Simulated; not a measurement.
# Cu2Ba2Te6Y2, r2SCAN: a self-consistent calculation at fixed positions

Program: an electronic-structure code (development build), plane waves with its own PAW datasets. The cell is strained, with displaced atoms. It was generated, and needn't be a real material.

## Input

Lengths are in Å, energies in eV and positions fractional. Keys for the starting density, mixing and convergence are left out.

```yaml
crystal:
  lattice:
    - [4.444999, 0.018945, 0.025095]
    - [2.190847, -7.51333, -0.109952]
    - [-0.06436, -0.18804, -11.454446]
  atoms:
    - { symbol: Cu, position: [0.449689, 0.065483, 0.761153] }
    - { symbol: Cu, position: [0.528039, 0.951846, 0.2504] }
    - { symbol: Ba, position: [0.765137, 0.493351, 0.750579] }
    - { symbol: Ba, position: [0.238723, 0.510968, 0.245095] }
    - { symbol: Te, position: [0.345032, 0.281925, 0.935423] }
    - { symbol: Te, position: [0.648297, 0.724471, 0.448206] }
    - { symbol: Te, position: [0.620814, 0.724945, 0.068638] }
    - { symbol: Te, position: [0.330904, 0.275588, 0.545786] }
    - { symbol: "Y", position: [0.007284, 0.998702, 0.006041] }
    - { symbol: "Y", position: [0.994658, 0.993841, 0.498987] }
    - { symbol: Te, position: [0.070281, 0.858954, 0.754057] }
    - { symbol: Te, position: [0.93007, 0.152979, 0.253941] }
kpoints:
  mp_grid: { grid: [4, 3, 2], shift: [0.5, 0.5, 0.5] }
magnetization:
  spin_polarized: false
scf:
  occupations: { method: fermi_dirac }
  lower_state_search: "off"
hamiltonian:
  pseudopotentials: { kind: paw }
  xc: r2scan
basis:
  ecutwfc: 500
```

## Result

- Free energy: -74897.2445 eV per cell, -6241.4370 eV per atom (its zero depends on the PAW datasets)
- Energy extrapolated to zero smearing: -74897.2443 eV per cell
- Valence electrons: 176
- k-points at the start of the run: 12
- Spin: not polarised

Electrons near each atom are the smooth valence density's integral over a sphere (radii in Å: Cu 1.40, Ba 1.40, Te 1.40, Y 1.40). The spheres may overlap, only waves up to 11 Å⁻¹ are summed, and the values aren't ionic charges.

| Atom | Electrons |
|---|---|
| Cu 1 | 18.37 |
| Cu 2 | 18.36 |
| Ba 3 | 7.32 |
| Ba 4 | 7.33 |
| Te 5 | 14.25 |
| Te 6 | 14.21 |
| Te 7 | 14.25 |
| Te 8 | 14.19 |
| Y 9 | 8.72 |
| Y 10 | 8.75 |
| Te 11 | 14.25 |
| Te 12 | 14.27 |

Long-wave Fourier components of the smooth valence density, as the integral over the cell of the density times exp(-iG·r), in electrons:

| h k l | d, Å | Re | Im |
|---|---|---|---|
| 0 0 1 | 11.449 | 0.31 | -1.40 |
| 0 1 0 | 7.520 | 44.2 | -1.75 |
| 0 1 1 | 6.381 | 11.0 | -0.46 |
| 0 1 -1 | 6.193 | -9.85 | 0.30 |
| 0 0 2 | 5.725 | -18.5 | 3.37 |
| 0 1 2 | 4.628 | -20.8 | 3.84 |
| 0 1 -2 | 4.485 | -30.9 | -0.94 |
| 1 0 0 | 4.272 | -23.6 | -4.93 |
| 1 1 0 | 4.253 | -30.7 | -3.57 |
| 1 0 -1 | 4.029 | -23.4 | -3.96 |
| 1 1 -1 | 3.989 | 18.2 | 0.30 |
| 1 1 1 | 3.985 | -14.3 | -0.94 |
| 1 0 1 | 3.977 | 18.0 | 0.01 |
| 0 0 3 | 3.816 | -10.6 | -1.59 |

This state isn't known to be the ground state.
